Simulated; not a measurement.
# YbGe2Ag2, PBE: a self-consistent calculation at fixed positions

Program: an electronic-structure code (development build), plane waves with its own PAW datasets. The cell is a known structure type with other elements put in, then strained and with its atoms displaced. It was generated, and needn't be a real material.

## Input

Lengths are in Å, energies in eV and positions fractional. Keys for the starting density, mixing and convergence are left out.

```yaml
crystal:
  lattice:
    - [-0.005335, 4.528784, 0.060441]
    - [4.400272, -0.005335, 0.099023]
    - [2.081886, 2.191176, -5.089456]
  atoms:
    - { symbol: Yb, position: [0.978176, 0.999022, 0.007353] }
    - { symbol: Ge, position: [0.3898, 0.362609, 0.265962] }
    - { symbol: Ge, position: [0.606265, 0.664284, 0.72924] }
    - { symbol: Ag, position: [0.740785, 0.269846, 0.490081] }
    - { symbol: Ag, position: [0.276987, 0.769902, 0.502405] }
kpoints:
  mp_grid: { grid: [4, 5, 4], shift: [0.5, 0.0, 0.0] }
magnetization:
  spin_polarized: false
scf:
  occupations: { method: fermi_dirac }
  lower_state_search: "off"
hamiltonian:
  pseudopotentials: { kind: paw }
  xc: pbe
basis:
  ecutwfc: 420
```

## Result

- Free energy: -37566.4958 eV per cell, -7513.2992 eV per atom (its zero depends on the PAW datasets)
- Energy extrapolated to zero smearing: -37566.4306 eV per cell
- Valence electrons: 90
- k-points at the start of the run: 40
- Spin: not polarised

Electrons near each atom are the smooth valence density's integral over a sphere (radii in Å: Yb 1.40, Ge 1.40, Ag 1.40). The spheres may overlap, only waves up to 11 Å⁻¹ are summed, and the values aren't ionic charges.

| Atom | Electrons |
|---|---|
| Yb 1 | 21.92 |
| Ge 2 | 13.11 |
| Ge 3 | 13.14 |
| Ag 4 | 18.32 |
| Ag 5 | 18.34 |

Long-wave Fourier components of the smooth valence density, as its integral over the cell times exp(-iG·r), in electrons:

| h k l | d, Å | Re | Im |
|---|---|---|---|
| 0 0 1 | 5.164 | -14.9 | -1.77 |
| 1 0 0 | 4.189 | -2.04 | 2.62 |
| 0 1 0 | 4.113 | 5.99 | 1.23 |
| 1 0 1 | 4.106 | 11.5 | 1.26 |
| 0 1 1 | 3.982 | 1.26 | 0.51 |
| 1 -1 0 | 3.159 | 9.89 | 2.27 |
| 1 1 1 | 3.149 | 11.1 | 4.56 |
| 1 0 -1 | 2.777 | 30.4 | 2.68 |
| 0 1 -1 | 2.772 | 32.6 | -0.91 |
| 1 1 0 | 2.752 | 37.4 | -1.91 |
| 1 -1 1 | 2.711 | 31.5 | 2.67 |
| 1 0 2 | 2.705 | 27.3 | 1.42 |
| 1 -1 -1 | 2.679 | 40.7 | 3.96 |
| 0 1 2 | 2.653 | 30.4 | -2.18 |

This state isn't known to be the ground state.
